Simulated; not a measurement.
# LaBAl2Ru2, PBE: a self-consistent calculation at fixed positions

Program: an electronic-structure code (development build), plane waves with its own PAW datasets. The cell is strained, with displaced atoms. It was generated, and needn't be a real material.

## Input

Lengths are in Å, energies in eV and positions fractional. Keys for the starting density, mixing and convergence are left out.

```yaml
crystal:
  lattice:
    - [4.206929, -0.058732, -0.017012]
    - [-0.058732, 4.217272, 0.001902]
    - [-0.022874, 0.002557, 5.689387]
  atoms:
    - { symbol: La, position: [0.947841, 0.026572, 0.509044] }
    - { symbol: B, position: [0.051417, 0.990242, 0.981833] }
    - { symbol: Al, position: [0.5464, 0.523635, 0.251379] }
    - { symbol: Al, position: [0.492085, 0.514001, 0.728261] }
    - { symbol: Ru, position: [0.994519, 0.504023, 0.983822] }
    - { symbol: Ru, position: [0.506498, 0.95043, 0.995928] }
kpoints:
  mp_grid: { grid: [4, 4, 3], shift: [0.5, 0.0, 0.5] }
magnetization:
  spin_polarized: false
scf:
  occupations: { method: methfessel_paxton, width: 0.2912 }
  lower_state_search: "off"
hamiltonian:
  pseudopotentials: { kind: paw }
  xc: pbe
basis:
  ecutwfc: 420
```

## Result

- Free energy: -19240.9064 eV per cell, -3206.8177 eV per atom (its zero depends on the PAW datasets)
- Energy extrapolated to zero smearing: -19240.9076 eV per cell
- Valence electrons: 52
- k-points at the start of the run: 24
- Spin: not polarised

Electrons near each atom are the smooth valence density's integral over a sphere (radii in Å: La 1.40, B 1.15, Al 1.40, Ru 1.40). The spheres may overlap, only waves up to 11 Å⁻¹ are summed, and the values aren't ionic charges.

| Atom | Electrons |
|---|---|
| La 1 | 8.27 |
| B 2 | 3.20 |
| Al 3 | 2.49 |
| Al 4 | 2.44 |
| Ru 5 | 15.45 |
| Ru 6 | 15.57 |

Long-wave Fourier components of the smooth valence density, as its integral over the cell times exp(-iG·r), in electrons:

| h k l | d, Å | Re | Im |
|---|---|---|---|
| 0 0 1 | 5.689 | 21.7 | 2.48 |
| 0 1 0 | 4.216 | 5.01 | 3.51 |
| 1 0 0 | 4.206 | 5.26 | 2.68 |
| 1 0 -1 | 3.395 | -3.20 | -2.56 |
| 0 1 1 | 3.389 | -3.52 | 4.13 |
| 0 1 -1 | 3.386 | -3.48 | 4.88 |
| 1 0 1 | 3.369 | -2.78 | -0.06 |
| 1 -1 0 | 3.020 | -13.0 | 4.14 |
| 1 1 0 | 2.937 | -12.7 | -2.73 |
| 0 0 2 | 2.845 | 22.0 | 2.09 |
| 1 -1 -1 | 2.674 | -18.3 | 1.34 |
| 1 -1 1 | 2.660 | -18.4 | -0.26 |
| 1 1 -1 | 2.615 | -18.4 | -2.39 |
| 1 1 1 | 2.604 | -18.4 | -3.86 |

This state isn't known to be the ground state.
